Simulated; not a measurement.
# Pt6Lu2, r2SCAN: a self-consistent calculation at fixed positions

Program: an electronic-structure code (development build), plane waves with its own PAW datasets. The cell is strained, with displaced atoms. It was generated, and needn't be a real material.

## Input

Lengths are in Å, energies in eV and positions fractional. Keys for the starting density, mixing and convergence are left out.

```yaml
crystal:
  lattice:
    - [8.202857, -0.013219, -0.101892]
    - [-0.006609, 4.12412, -0.034549]
    - [-0.050946, -0.034549, 4.113106]
  atoms:
    - { symbol: Pt, position: [0.99241, 0.538726, 0.496914] }
    - { symbol: Pt, position: [0.511261, 0.46448, 0.487572] }
    - { symbol: Pt, position: [0.263372, 0.001181, 0.53447] }
    - { symbol: Pt, position: [0.74966, 0.946667, 0.564558] }
    - { symbol: Pt, position: [0.269105, 0.453997, 0.115816] }
    - { symbol: Pt, position: [0.722242, 0.496232, 0.047893] }
    - { symbol: Lu, position: [0.012862, 0.00063, 0.035227] }
    - { symbol: Lu, position: [0.498409, 0.998762, 0.9893] }
kpoints:
  mp_grid: { grid: [3, 5, 5], shift: [0.0, 0.0, 0.0] }
magnetization:
  spin_polarized: false
scf:
  occupations: { method: gaussian, width: 0.2171 }
  lower_state_search: "off"
hamiltonian:
  pseudopotentials: { kind: paw }
  xc: r2scan
basis:
  ecutwfc: 500
```

## Result

- Free energy: -104715.0537 eV per cell, -13089.3817 eV per atom (its zero depends on the PAW datasets)
- Energy extrapolated to zero smearing: -104714.9951 eV per cell
- Valence electrons: 158
- k-points at the start of the run: 38
- Spin: not polarised

Electrons near each atom are the smooth valence density's integral over a sphere (radii in Å: Pt 1.40, Lu 1.40). The spheres may overlap, only waves up to 11 Å⁻¹ are summed, and the values aren't ionic charges.

| Atom | Electrons |
|---|---|
| Pt 1 | 17.04 |
| Pt 2 | 17.24 |
| Pt 3 | 17.12 |
| Pt 4 | 17.08 |
| Pt 5 | 17.20 |
| Pt 6 | 17.11 |
| Lu 7 | 22.98 |
| Lu 8 | 23.22 |

Long-wave Fourier components of the smooth valence density, as its integral over the cell times exp(-iG·r), in electrons:

| h k l | d, Å | Re | Im |
|---|---|---|---|
| 1 0 0 | 8.201 | -6.41 | -0.22 |
| 0 1 0 | 4.124 | 13.3 | 0.50 |
| 0 0 1 | 4.112 | 9.61 | -9.12 |
| 2 0 0 | 4.101 | 13.7 | -2.65 |
| 1 0 -1 | 3.713 | 4.46 | 3.36 |
| 1 -1 0 | 3.689 | 10.1 | -10.5 |
| 1 1 0 | 3.679 | -5.07 | 1.94 |
| 1 0 1 | 3.640 | -10.0 | -3.26 |
| 2 0 -1 | 2.940 | 15.4 | -4.93 |
| 0 1 -1 | 2.937 | 20.3 | -20.5 |
| 2 -1 0 | 2.913 | 12.4 | 0.95 |
| 2 1 0 | 2.902 | 12.5 | 1.11 |
| 0 1 1 | 2.887 | 13.1 | 8.69 |
| 2 0 1 | 2.868 | 14.3 | -5.32 |

This state isn't known to be the ground state.
